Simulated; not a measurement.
# H4Tb2Rb2, PBE: a self-consistent calculation at fixed positions

Program: an electronic-structure code (development build), plane waves with its own PAW datasets. The cell is a known structure type with other elements put in, at an estimated volume. It was generated, and needn't be a real material.

## Input

Lengths are in Å, energies in eV and positions fractional. Keys for the starting density, mixing and convergence are left out.

```yaml
crystal:
  lattice:
    - [3.76599958, 0.0, 0.0]
    - [-1.88300029, 3.26145203, 0.0]
    - [-3.76600059, 2.17430202, 14.00305088]
  atoms:
    - { symbol: H, position: [0.23314, 0.76686, 0.34971] }
    - { symbol: H, position: [0.23314, 0.76686, 0.84971] }
    - { symbol: H, position: [0.76686, 0.23314, 0.15029] }
    - { symbol: H, position: [0.76686, 0.23314, 0.65029] }
    - { symbol: Tb, position: [0.5, 0.5, 0.25], spin: 6.0 }
    - { symbol: Tb, position: [0.5, 0.5, 0.75], spin: 6.0 }
    - { symbol: Rb, position: [0.0, 0.0, 0.0] }
    - { symbol: Rb, position: [0.0, 0.0, 0.5] }
kpoints:
  mp_grid: { grid: [6, 6, 2], shift: [0.0, 0.0, 0.5] }
magnetization:
  spin_polarized: true
scf:
  occupations: { method: fermi_dirac }
hamiltonian:
  pseudopotentials: { kind: paw }
  xc: pbe
basis:
  ecutwfc: 420
```

## Result

- Free energy: -26486.4649 eV per cell, -3310.8081 eV per atom (its zero depends on the PAW datasets)
- Energy extrapolated to zero smearing: -26486.2157 eV per cell
- Valence electrons: 60
- k-points at the start of the run: 21
- Spin: collinear
- Total spin moment of the cell: about 12.1 μB

Electrons near each atom are the smooth valence density's integral over a sphere (radii in Å: H 0.66, Tb 1.40, Rb 1.40). The spheres may overlap, only waves up to 11 Å⁻¹ are summed, and the values aren't ionic charges. The spin moments are the program's own, from other spheres that don't overlap.

| Atom | Electrons | Spin moment, μB |
|---|---|---|
| H 1 | 0.60 | 0.00 |
| H 2 | 0.60 | 0.00 |
| H 3 | 0.60 | 0.00 |
| H 4 | 0.60 | 0.00 |
| Tb 5 | 16.71 | 5.68 |
| Tb 6 | 16.71 | 5.68 |
| Rb 7 | 7.48 | 0.01 |
| Rb 8 | 7.48 | 0.01 |

Long-wave Fourier components of the smooth valence density, as its integral over the cell times exp(-iG·r), in electrons:

| h k l | d, Å | Re | Im |
|---|---|---|---|
| 0 0 2 | 7.002 | -20.2 | 0.00 |
| 0 0 4 | 3.501 | 32.9 | 0.00 |
| 0 1 0 | 3.223 | -14.7 | 0.00 |
| 1 -1 -2 | 3.223 | -14.7 | 0.00 |
| 1 0 0 | 3.223 | -14.7 | 0.00 |
| 0 1 2 | 3.115 | 29.4 | 0.00 |
| 1 0 -2 | 3.115 | 29.4 | 0.00 |
| 1 -1 0 | 3.115 | 29.4 | 0.00 |
| 1 -1 -4 | 2.771 | 31.8 | 0.00 |
| 0 1 -2 | 2.771 | 31.8 | 0.00 |
| 1 0 2 | 2.771 | 31.8 | 0.00 |
| 0 1 4 | 2.576 | -12.6 | 0.00 |
| 1 -1 2 | 2.576 | -12.6 | 0.00 |
| 1 0 -4 | 2.576 | -12.6 | 0.00 |

This state isn't known to be the ground state. An open f shell has many self-consistent states, and a run often ends in a higher one.
